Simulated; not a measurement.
# Pt2Si2Nd, r2SCAN: a self-consistent calculation at fixed positions

Program: an electronic-structure code (development build), plane waves with its own PAW datasets. The cell matches entry 1538221 of the Crystallography Open Database, at 0.976 times its volume per atom.

## Input

Lengths are in Å, energies in eV and positions fractional. Keys for the starting density, mixing and convergence are left out.

```yaml
crystal:
  lattice:
    - [-2.09940199, 2.09940199, 4.85084361]
    - [2.09940199, -2.09940199, 4.85084361]
    - [2.09940199, 2.09940199, -4.85084361]
  atoms:
    - { symbol: Pt, position: [0.75, 0.25, 0.5] }
    - { symbol: Pt, position: [0.25, 0.75, 0.5] }
    - { symbol: Si, position: [0.375, 0.375, 0.0] }
    - { symbol: Si, position: [0.625, 0.625, 0.0] }
    - { symbol: Nd, position: [0.0, 0.0, 0.0] }
kpoints:
  mp_grid: { grid: [5, 5, 6], shift: [0.0, 0.0, 0.0] }
magnetization:
  spin_polarized: false
scf:
  occupations: { method: fermi_dirac, width: 0.0656 }
  lower_state_search: standard
hamiltonian:
  pseudopotentials: { kind: paw }
  xc: r2scan
basis:
  ecutwfc: 500
```

## Result

- Free energy: -33699.4661 eV per cell, -6739.8932 eV per atom (its zero depends on the PAW datasets)
- Energy extrapolated to zero smearing: -33699.3837 eV per cell
- Valence electrons: 58
- k-points at the start of the run: 48
- Spin: not polarised

Electrons near each atom are the smooth valence density's integral over a sphere (radii in Å: Pt 1.40, Si 1.40, Nd 1.40). The spheres may overlap, only waves up to 11 Å⁻¹ are summed, and the values aren't ionic charges.

| Atom | Electrons |
|---|---|
| Pt 1 | 17.34 |
| Pt 2 | 17.34 |
| Si 3 | 3.90 |
| Si 4 | 3.90 |
| Nd 5 | 11.53 |

Long-wave Fourier components of the smooth valence density, as the integral over the cell of the density times exp(-iG·r), in electrons:

| h k l | d, Å | Re | Im |
|---|---|---|---|
| 1 1 -1 | 4.851 | -19.3 | 0.00 |
| 0 1 0 | 3.853 | 5.88 | 0.00 |
| 0 1 -1 | 3.853 | 5.88 | 0.00 |
| 1 0 0 | 3.853 | 5.88 | 0.00 |
| 1 0 -1 | 3.853 | 5.88 | 0.00 |
| 0 0 1 | 2.969 | -13.2 | 0.00 |
| 1 -1 0 | 2.969 | -13.2 | 0.00 |
| 1 2 -2 | 2.562 | 6.00 | 0.00 |
| 1 2 -1 | 2.562 | 6.00 | 0.00 |
| 2 1 -2 | 2.562 | 6.00 | 0.00 |
| 2 1 -1 | 2.562 | 6.00 | 0.00 |
| 0 2 -1 | 2.532 | 23.2 | 0.00 |
| 1 1 0 | 2.532 | 23.2 | 0.00 |
| 1 1 -2 | 2.532 | 23.2 | 0.00 |

This state isn't known to be the ground state. Spin polarisation was switched off, and a magnetic state may lie much lower.
